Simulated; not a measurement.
# Cl2F8O4Al2, PBE: a self-consistent calculation at fixed positions

Program: an electronic-structure code (development build), plane waves with its own PAW datasets. The cell is a known structure type with other elements put in, then strained and with its atoms displaced. It was generated, and needn't be a real material.

## Input

Lengths are in Å, energies in eV and positions fractional. Keys for the starting density, mixing and convergence are left out.

```yaml
crystal:
  lattice:
    - [2.876011, 4.539871, 0.027822]
    - [2.839851, -4.516776, 0.006583]
    - [1.318409, -0.017663, -9.892025]
  atoms:
    - { symbol: Cl, position: [0.943282, 0.062959, 0.741925] }
    - { symbol: Cl, position: [0.107846, 0.94899, 0.245184] }
    - { symbol: F, position: [0.328711, 0.212019, 0.937805] }
    - { symbol: F, position: [0.223074, 0.322183, 0.437847] }
    - { symbol: O, position: [0.723935, 0.13257, 0.681776] }
    - { symbol: O, position: [0.160899, 0.753754, 0.17242] }
    - { symbol: F, position: [0.574855, 0.684099, 0.93365] }
    - { symbol: F, position: [0.706384, 0.582027, 0.45291] }
    - { symbol: F, position: [0.518782, 0.403444, 0.131533] }
    - { symbol: F, position: [0.372731, 0.524051, 0.6305] }
    - { symbol: F, position: [0.798154, 0.398189, 0.922645] }
    - { symbol: F, position: [0.413945, 0.801548, 0.434295] }
    - { symbol: Al, position: [0.550104, 0.406214, 0.994337] }
    - { symbol: Al, position: [0.443787, 0.548726, 0.482816] }
    - { symbol: O, position: [0.031724, 0.880899, 0.70304] }
    - { symbol: O, position: [0.896313, 0.056933, 0.199982] }
kpoints:
  mp_grid: { grid: [4, 4, 2], shift: [0.0, 0.5, 0.0] }
magnetization:
  spin_polarized: false
scf:
  occupations: { method: fermi_dirac }
  lower_state_search: "off"
hamiltonian:
  pseudopotentials: { kind: paw }
  xc: pbe
basis:
  ecutwfc: 420
```

## Result

- Free energy: -11952.7265 eV per cell, -747.0454 eV per atom (its zero depends on the PAW datasets)
- Energy extrapolated to zero smearing: -11952.6923 eV per cell
- Valence electrons: 100
- k-points at the start of the run: 16
- Spin: not polarised

Electrons near each atom are the smooth valence density's integral over a sphere (radii in Å: Cl 1.28, F 0.96, O 0.95, Al 1.40). The spheres may overlap, only waves up to 11 Å⁻¹ are summed, and the values aren't ionic charges.

| Atom | Electrons |
|---|---|
| Cl 1 | 8.43 |
| Cl 2 | 7.76 |
| F 3 | 6.92 |
| F 4 | 6.91 |
| O 5 | 5.63 |
| O 6 | 5.80 |
| F 7 | 6.83 |
| F 8 | 6.92 |
| F 9 | 6.91 |
| F 10 | 6.85 |
| F 11 | 6.86 |
| F 12 | 6.86 |
| Al 13 | 11.94 |
| Al 14 | 12.16 |
| O 15 | 6.02 |
| O 16 | 5.57 |

Long-wave Fourier components of the smooth valence density, as its integral over the cell times exp(-iG·r), in electrons:

| h k l | d, Å | Re | Im |
|---|---|---|---|
| 0 0 1 | 9.900 | -0.26 | 1.26 |
| 0 0 2 | 4.950 | 4.24 | 0.26 |
| 1 0 0 | 4.824 | -7.17 | -2.49 |
| 0 1 0 | 4.787 | -5.47 | -1.07 |
| 1 -1 0 | 4.528 | 22.6 | -0.33 |
| 1 0 1 | 4.528 | -9.60 | 6.88 |
| 0 1 1 | 4.507 | 6.21 | -8.46 |
| 1 0 -1 | 4.168 | 8.08 | 7.35 |
| 0 1 -1 | 4.137 | -5.16 | -8.59 |
| 1 -1 -1 | 4.125 | 6.71 | -14.4 |
| 1 -1 1 | 4.111 | -6.88 | -14.3 |
| 1 0 2 | 3.652 | -26.0 | -6.74 |
| 0 1 2 | 3.646 | -24.3 | -6.54 |
| 1 -1 -2 | 3.349 | 2.69 | -0.52 |

This state isn't known to be the ground state.
